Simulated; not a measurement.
# InNHo3, PBE +U: a self-consistent calculation at fixed positions

Program: an electronic-structure code (development build), plane waves with its own PAW datasets. The cell is strained, with displaced atoms. It was generated, and needn't be a real material.

## Input

Lengths are in Å, energies in eV and positions fractional. Keys for the starting density, mixing and convergence are left out.

```yaml
crystal:
  lattice:
    - [4.865207, -0.055195, -0.029042]
    - [-0.055195, 4.919214, -0.023016]
    - [-0.029042, -0.023016, 4.483883]
  atoms:
    - { symbol: In, position: [0.004889, 0.990699, 0.002728], spin: 0.0 }
    - { symbol: "N", position: [0.494779, 0.494985, 0.495402], spin: 0.0 }
    - { symbol: Ho, position: [0.49971, 0.502419, 0.004795], spin: 4.0 }
    - { symbol: Ho, position: [0.992096, 0.505957, 0.507918], spin: -4.0 }
    - { symbol: Ho, position: [0.502559, 0.005244, 0.511434], spin: 4.0 }
kpoints:
  mp_grid: { grid: [4, 4, 4], shift: [0.5, 0.0, 0.5] }
magnetization:
  spin_polarized: true
scf:
  occupations: { method: fermi_dirac }
hamiltonian:
  pseudopotentials: { kind: paw }
  xc: pbe
  hubbard:
    projectors: all-electron-ortho-atomic
    sites: [{ species: Ho, l: f, u_eff: 4.12 }]
basis:
  ecutwfc: 420
```

## Result

- Free energy: -39942.4925 eV per cell, -7988.4985 eV per atom (its zero depends on the PAW datasets)
- Energy extrapolated to zero smearing: -39942.4373 eV per cell
- Valence electrons: 81
- k-points at the start of the run: 32
- Spin: collinear
- Total spin moment of the cell: about 4.0 μB

Electrons near each atom are the smooth valence density's integral over a sphere (radii in Å: In 1.40, N 1.02, Ho 1.40). The spheres may overlap, only waves up to 11 Å⁻¹ are summed, and the values aren't ionic charges. The spin moments are the program's own, from other spheres that don't overlap.

| Atom | Electrons | Spin moment, μB |
|---|---|---|
| In 1 | 11.58 | -0.01 |
| N 2 | 4.92 | -0.01 |
| Ho 3 | 19.03 | 3.91 |
| Ho 4 | 18.87 | -3.94 |
| Ho 5 | 18.86 | 3.94 |

Long-wave Fourier components of the smooth valence density, as the integral over the cell of the density times exp(-iG·r), in electrons:

| h k l | d, Å | Re | Im |
|---|---|---|---|
| 0 1 0 | 4.918 | -11.2 | 0.82 |
| 1 0 0 | 4.864 | -11.2 | 0.64 |
| 0 0 1 | 4.484 | -10.9 | 1.23 |
| 1 -1 0 | 3.498 | -2.20 | -2.05 |
| 1 1 0 | 3.420 | -2.23 | 0.82 |
| 0 1 -1 | 3.330 | -2.32 | 0.04 |
| 1 0 -1 | 3.317 | -2.27 | -1.18 |
| 0 1 1 | 3.297 | -2.29 | 1.47 |
| 1 0 1 | 3.276 | -2.41 | -1.00 |
| 1 -1 -1 | 2.761 | 41.3 | 3.03 |
| 1 -1 1 | 2.755 | 41.4 | -1.22 |
| 1 1 -1 | 2.740 | 41.2 | 1.47 |
| 1 1 1 | 2.699 | 40.7 | -2.72 |
| 0 2 0 | 2.459 | 43.3 | -1.05 |

This state isn't known to be the ground state. An open f shell has many self-consistent states, and a run often ends in a higher one.
